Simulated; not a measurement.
# CdCrF6, PBE: a self-consistent calculation at fixed positions

Program: an electronic-structure code (development build), plane waves with its own PAW datasets. The cell is strained, with displaced atoms. It was generated, and needn't be a real material.

## Input

Lengths are in Å, energies in eV and positions fractional. Keys for the starting density, mixing and convergence are left out.

```yaml
crystal:
  lattice:
    - [2.682777, 4.476073, 0.049989]
    - [-2.508531, 4.375472, 0.038678]
    - [-0.047757, -2.903789, 4.605814]
  atoms:
    - { symbol: Cd, position: [0.481781, 0.485749, 0.51947] }
    - { symbol: Cr, position: [0.979623, 0.002658, 0.993832] }
    - { symbol: F, position: [0.211504, 0.648422, 0.796869] }
    - { symbol: F, position: [0.950682, 0.203929, 0.788172] }
    - { symbol: F, position: [0.58999, 0.920129, 0.768412] }
    - { symbol: F, position: [0.791432, 0.365887, 0.222654] }
    - { symbol: F, position: [0.075742, 0.762162, 0.207781] }
    - { symbol: F, position: [0.374812, 0.074262, 0.222763] }
kpoints:
  mp_grid: { grid: [4, 4, 4], shift: [0.5, 0.0, 0.0] }
magnetization:
  spin_polarized: false
scf:
  occupations: { method: fermi_dirac }
  lower_state_search: "off"
hamiltonian:
  pseudopotentials: { kind: paw }
  xc: pbe
basis:
  ecutwfc: 420
```

## Result

- Free energy: -16483.2900 eV per cell, -2060.4113 eV per atom (its zero depends on the PAW datasets)
- Energy extrapolated to zero smearing: -16483.1140 eV per cell
- Valence electrons: 76
- k-points at the start of the run: 32
- Spin: not polarised

Electrons near each atom are the smooth valence density's integral over a sphere (radii in Å: Cd 1.40, Cr 1.40, F 0.96). The spheres may overlap, only waves up to 11 Å⁻¹ are summed, and the values aren't ionic charges.

| Atom | Electrons |
|---|---|
| Cd 1 | 18.59 |
| Cr 2 | 15.33 |
| F 3 | 6.75 |
| F 4 | 6.73 |
| F 5 | 6.67 |
| F 6 | 6.70 |
| F 7 | 6.71 |
| F 8 | 6.69 |

Long-wave Fourier components of the smooth valence density, as its integral over the cell times exp(-iG·r), in electrons:

| h k l | d, Å | Re | Im |
|---|---|---|---|
| 0 0 1 | 4.635 | 2.87 | 2.30 |
| 1 0 0 | 4.345 | -0.21 | -2.53 |
| 0 1 0 | 4.204 | 0.49 | -0.79 |
| 1 1 -1 | 4.190 | -0.61 | -4.23 |
| 1 0 -1 | 3.785 | 27.7 | 3.74 |
| 1 1 0 | 3.766 | 26.9 | 2.47 |
| 0 1 -1 | 3.707 | 28.4 | 1.64 |
| 1 0 1 | 2.781 | 22.7 | -0.34 |
| 0 1 1 | 2.737 | 18.7 | 1.81 |
| 1 1 -2 | 2.707 | 19.2 | 6.36 |
| 2 1 -1 | 2.607 | 7.75 | 5.69 |
| 1 -1 0 | 2.594 | 5.25 | 1.20 |
| 1 2 -1 | 2.522 | 3.91 | 3.89 |
| 1 1 1 | 2.376 | -3.78 | 0.80 |

This state isn't known to be the ground state.
